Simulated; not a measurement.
# Sr3Pb2As4, HSE06: a self-consistent calculation at fixed positions

Program: an electronic-structure code (development build), plane waves with its own PAW datasets. The cell is a known structure type with other elements put in, at an estimated volume. It was generated, and needn't be a real material.

## Input

Lengths are in Å, energies in eV and positions fractional. Keys for the starting density, mixing and convergence are left out.

```yaml
crystal:
  lattice:
    - [0.0, 4.64263, 0.0]
    - [8.60946, -2.321315, 0.0]
    - [2.794011, 0.0, -6.808431]
  atoms:
    - { symbol: Sr, position: [0.14204, 0.28408, 0.42266] }
    - { symbol: Sr, position: [0.85796, 0.71592, 0.57734] }
    - { symbol: Sr, position: [0.0, 0.0, 0.0] }
    - { symbol: Pb, position: [0.33048, 0.66096, 0.97133] }
    - { symbol: Pb, position: [0.66952, 0.33904, 0.02867] }
    - { symbol: As, position: [0.20742, 0.41484, 0.80824] }
    - { symbol: As, position: [0.79258, 0.58516, 0.19176] }
    - { symbol: As, position: [0.49436, 0.98872, 0.67463] }
    - { symbol: As, position: [0.50564, 0.01128, 0.32537] }
kpoints:
  mp_grid: { grid: [3, 1, 2], shift: [0, 0, 0] }
magnetization:
  spin_polarized: false
scf:
  occupations: { method: fermi_dirac }
hamiltonian:
  pseudopotentials: { kind: paw }
  xc: hse06
basis:
  ecutwfc: 420
```

## Result

The hybrid ran on the mesh above. Its free energy and density were then corrected to a 4×3×3 mesh, by adding the change that a PBE run showed between the two meshes.

- Free energy: -53894.8503 eV per cell, -5988.3167 eV per atom (its zero depends on the PAW datasets)
- Valence electrons: 118
- k-points at the start of the run: 4
- Spin: not polarised

Electrons near each atom are the smooth valence density's integral over a sphere (radii in Å: Sr 1.40, Pb 1.40, As 1.40). The spheres may overlap, only waves up to 11 Å⁻¹ are summed, and the values aren't ionic charges.

| Atom | Electrons |
|---|---|
| Sr 1 | 7.95 |
| Sr 2 | 7.95 |
| Sr 3 | 7.98 |
| Pb 4 | 12.13 |
| Pb 5 | 12.13 |
| As 6 | 14.09 |
| As 7 | 14.09 |
| As 8 | 14.02 |
| As 9 | 14.02 |

Long-wave Fourier components of the smooth valence density, as its integral over the cell times exp(-iG·r), in electrons:

| h k l | d, Å | Re | Im |
|---|---|---|---|
| 0 1 0 | 7.965 | -4.50 | 0.00 |
| 0 0 1 | 6.808 | 14.9 | 0.00 |
| 0 1 1 | 6.546 | -21.9 | 0.00 |
| 1 0 0 | 4.457 | -13.2 | 0.00 |
| 1 -1 0 | 4.457 | -13.2 | 0.00 |
| 0 1 -1 | 4.413 | -21.6 | 0.00 |
| 0 2 1 | 4.202 | -16.1 | 0.00 |
| 0 2 0 | 3.982 | 21.5 | 0.00 |
| 1 0 1 | 3.925 | 23.8 | 0.00 |
| 1 -1 -1 | 3.925 | 23.8 | 0.00 |
| 0 1 2 | 3.675 | 9.37 | 0.00 |
| 1 0 -1 | 3.560 | -16.3 | 0.00 |
| 1 -1 1 | 3.560 | -16.3 | 0.00 |
| 1 1 0 | 3.495 | -24.7 | 0.00 |

This state isn't known to be the ground state.
